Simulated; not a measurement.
# CrAgK2F6, PBEsol +U: a self-consistent calculation at fixed positions

Program: an electronic-structure code (development build), plane waves with its own PAW datasets. The cell is a known structure type with other elements put in, at an estimated volume. It was generated, and needn't be a real material.

## Input

Lengths are in Å, energies in eV and positions fractional. Keys for the starting density, mixing and convergence are left out.

```yaml
crystal:
  lattice:
    - [0.0, 4.23479386, 4.23479386]
    - [4.23479386, 0.0, 4.23479386]
    - [4.23479386, 4.23479386, 0.0]
  atoms:
    - { symbol: Cr, position: [0.0, 0.0, 0.0], spin: 3.0 }
    - { symbol: Ag, position: [0.5, 0.5, 0.5] }
    - { symbol: K, position: [0.25, 0.25, 0.25] }
    - { symbol: K, position: [0.75, 0.75, 0.75] }
    - { symbol: F, position: [0.775101939, 0.224898061, 0.224898061] }
    - { symbol: F, position: [0.224898061, 0.775101939, 0.775101939] }
    - { symbol: F, position: [0.224898061, 0.775101939, 0.224898061] }
    - { symbol: F, position: [0.775101939, 0.224898061, 0.775101939] }
    - { symbol: F, position: [0.224898061, 0.224898061, 0.775101939] }
    - { symbol: F, position: [0.775101939, 0.775101939, 0.224898061] }
kpoints:
  mp_grid: { grid: [4, 4, 4], shift: [0.0, 0.0, 0.0] }
magnetization:
  spin_polarized: true
scf:
  occupations: { method: fermi_dirac, width: 0.0109 }
hamiltonian:
  pseudopotentials: { kind: paw }
  xc: pbesol
  hubbard:
    projectors: all-electron-ortho-atomic
    sites: [{ species: Cr, l: d, u_eff: 4.72 }]
basis:
  ecutwfc: 420
```

## Result

- Free energy: -18710.9024 eV per cell, -1871.0902 eV per atom (its zero depends on the PAW datasets)
- Energy extrapolated to zero smearing: -18710.9024 eV per cell
- Valence electrons: 93
- k-points at the start of the run: 8
- Spin: collinear
- Total spin moment of the cell: about 3.0 μB

Electrons near each atom are the smooth valence density's integral over a sphere (radii in Å: Cr 1.40, Ag 1.40, K 1.40, F 0.96). The spheres may overlap, only waves up to 11 Å⁻¹ are summed, and the values aren't ionic charges. The spin moments are the program's own, from other spheres that don't overlap.

| Atom | Electrons | Spin moment, μB |
|---|---|---|
| Cr 1 | 14.39 | 2.42 |
| Ag 2 | 17.93 | -0.02 |
| K 3 | 7.80 | 0.00 |
| K 4 | 7.80 | 0.00 |
| F 5 | 6.72 | 0.00 |
| F 6 | 6.72 | 0.00 |
| F 7 | 6.72 | 0.00 |
| F 8 | 6.72 | 0.00 |
| F 9 | 6.72 | 0.00 |
| F 10 | 6.72 | 0.00 |

Eigenvalues of the Hubbard occupation matrices (spin up; spin down):

- Cr 1 3d: 0.27 0.27 0.98 0.98 0.98; 0.08 0.08 0.08 0.19 0.19

Long-wave Fourier components of the smooth valence density, as its integral over the cell times exp(-iG·r), in electrons:

| h k l | d, Å | Re | Im |
|---|---|---|---|
| 0 0 1 | 4.890 | 1.57 | 0.00 |
| 0 1 0 | 4.890 | 1.57 | 0.00 |
| 1 0 0 | 4.890 | 1.57 | 0.00 |
| 1 1 1 | 4.890 | 1.57 | 0.00 |
| 0 1 1 | 4.235 | 26.5 | 0.00 |
| 1 0 1 | 4.235 | 26.5 | 0.00 |
| 1 1 0 | 4.235 | 26.5 | 0.00 |
| 0 1 -1 | 2.994 | 22.0 | 0.00 |
| 1 0 -1 | 2.994 | 22.0 | 0.00 |
| 1 1 2 | 2.994 | 22.0 | 0.00 |
| 1 2 1 | 2.994 | 22.0 | 0.00 |
| 1 -1 0 | 2.994 | 22.0 | 0.00 |
| 2 1 1 | 2.994 | 22.0 | 0.00 |
| 0 1 2 | 2.554 | -4.37 | 0.00 |

This state isn't known to be the ground state.
